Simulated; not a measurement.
# Cs3Ge, PBE: a self-consistent calculation at fixed positions

Program: an electronic-structure code (development build), plane waves with its own PAW datasets. The cell is a known structure type with other elements put in, at an estimated volume. It was generated, and needn't be a real material.

## Input

Lengths are in Å, energies in eV and positions fractional. Keys for the starting density, mixing and convergence are left out.

```yaml
crystal:
  lattice:
    - [0.0, 4.233639, 4.233639]
    - [4.233639, 0.0, 4.233639]
    - [4.233639, 4.233639, 0.0]
  atoms:
    - { symbol: Cs, position: [0.5, 0.5, 0.5] }
    - { symbol: Ge, position: [0.0, 0.0, 0.0] }
    - { symbol: Cs, position: [0.25, 0.25, 0.25] }
    - { symbol: Cs, position: [0.75, 0.75, 0.75] }
kpoints:
  mp_grid: { grid: [4, 4, 4], shift: [0.0, 0.0, 0.0] }
magnetization:
  spin_polarized: false
scf:
  occupations: { method: fermi_dirac }
  lower_state_search: "off"
hamiltonian:
  pseudopotentials: { kind: paw }
  xc: pbe
basis:
  ecutwfc: 420
```

## Result

- Free energy: -21306.0950 eV per cell, -5326.5238 eV per atom (its zero depends on the PAW datasets)
- Energy extrapolated to zero smearing: -21306.0125 eV per cell
- Valence electrons: 41
- k-points at the start of the run: 8
- Spin: not polarised

Electrons near each atom are the smooth valence density's integral over a sphere (radii in Å: Cs 1.40, Ge 1.40). The spheres may overlap, only waves up to 11 Å⁻¹ are summed, and the values aren't ionic charges.

| Atom | Electrons |
|---|---|
| Cs 1 | 6.74 |
| Ge 2 | 12.72 |
| Cs 3 | 6.74 |
| Cs 4 | 6.74 |

Long-wave Fourier components of the smooth valence density, as its integral over the cell times exp(-iG·r), in electrons:

| h k l | d, Å | Re | Im |
|---|---|---|---|
| 0 1 0 | 4.889 | 6.53 | 0.00 |
| 1 0 0 | 4.889 | 6.53 | 0.00 |
| 1 1 1 | 4.889 | 6.53 | 0.00 |
| 0 0 1 | 4.889 | 6.53 | 0.00 |
| 0 1 1 | 4.234 | 6.54 | 0.00 |
| 1 0 1 | 4.234 | 6.54 | 0.00 |
| 1 1 0 | 4.234 | 6.54 | 0.00 |
| 1 1 2 | 2.994 | 18.4 | 0.00 |
| 1 2 1 | 2.994 | 18.4 | 0.00 |
| 1 -1 0 | 2.994 | 18.4 | 0.00 |
| 2 1 1 | 2.994 | 18.4 | 0.00 |
| 0 1 -1 | 2.994 | 18.4 | 0.00 |
| 1 0 -1 | 2.994 | 18.4 | 0.00 |
| 1 1 -1 | 2.553 | 6.62 | 0.00 |

This state isn't known to be the ground state.
